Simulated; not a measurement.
# TeO2Dy2, PBEsol +U: a self-consistent calculation at fixed positions

Program: an electronic-structure code (development build), plane waves with its own PAW datasets. The cell matches entry 1522153 of the Crystallography Open Database, at 0.978 times its volume per atom.

## Input

Lengths are in Å, energies in eV and positions fractional. Keys for the starting density, mixing and convergence are left out.

```yaml
crystal:
  lattice:
    - [0.0, 3.894002, 0.0]
    - [3.894002, 0.0, 0.0]
    - [1.947001, 1.947001, -6.155033]
  atoms:
    - { symbol: Te, position: [0.0, 0.0, 0.0] }
    - { symbol: O, position: [0.25, 0.75, 0.5] }
    - { symbol: O, position: [0.75, 0.25, 0.5] }
    - { symbol: Dy, position: [0.33839, 0.33839, 0.32322], spin: 5.0 }
    - { symbol: Dy, position: [0.66161, 0.66161, 0.67678], spin: -5.0 }
kpoints:
  mp_grid: { grid: [5, 5, 3], shift: [0.5, 0.5, 0.5] }
magnetization:
  spin_polarized: true
scf:
  occupations: { method: fermi_dirac }
hamiltonian:
  pseudopotentials: { kind: paw }
  xc: pbesol
  hubbard:
    projectors: all-electron-ortho-atomic
    sites: [{ species: Dy, l: f, u_eff: 2.24 }]
    double_counting: amf
basis:
  ecutwfc: 420
```

## Result

- Free energy: -29028.0464 eV per cell, -5805.6093 eV per atom (its zero depends on the PAW datasets)
- Energy extrapolated to zero smearing: -29028.0386 eV per cell
- Valence electrons: 68
- k-points at the start of the run: 24
- Spin: collinear
- Total spin moment of the cell: about 0.0 μB

Electrons near each atom are the smooth valence density's integral over a sphere (radii in Å: Te 1.40, O 0.95, Dy 1.40). The spheres may overlap, only waves up to 11 Å⁻¹ are summed, and the values aren't ionic charges. The spin moments are the program's own, from other spheres that don't overlap.

| Atom | Electrons | Spin moment, μB |
|---|---|---|
| Te 1 | 14.19 | 0.00 |
| O 2 | 5.74 | 0.00 |
| O 3 | 5.74 | 0.00 |
| Dy 4 | 17.94 | 4.82 |
| Dy 5 | 17.94 | -4.82 |

Long-wave Fourier components of the smooth valence density, as its integral over the cell times exp(-iG·r), in electrons:

| h k l | d, Å | Re | Im |
|---|---|---|---|
| 0 0 1 | 6.155 | -12.9 | 0.00 |
| 0 1 0 | 3.713 | -3.93 | 0.00 |
| 0 1 1 | 3.713 | -3.93 | 0.00 |
| 1 0 0 | 3.713 | -3.93 | 0.00 |
| 1 0 1 | 3.713 | -3.93 | 0.00 |
| 0 0 2 | 3.078 | 3.38 | 0.00 |
| 0 1 2 | 2.825 | 32.8 | 0.00 |
| 0 1 -1 | 2.825 | 32.8 | 0.00 |
| 1 0 2 | 2.825 | 32.8 | 0.00 |
| 1 0 -1 | 2.825 | 32.8 | 0.00 |
| 1 1 1 | 2.753 | 23.6 | 0.00 |
| 1 -1 0 | 2.753 | 23.6 | 0.00 |
| 1 1 0 | 2.513 | 6.10 | 0.00 |
| 1 1 2 | 2.513 | 6.10 | 0.00 |

This state isn't known to be the ground state. An open f shell has many self-consistent states, and a run often ends in a higher one.
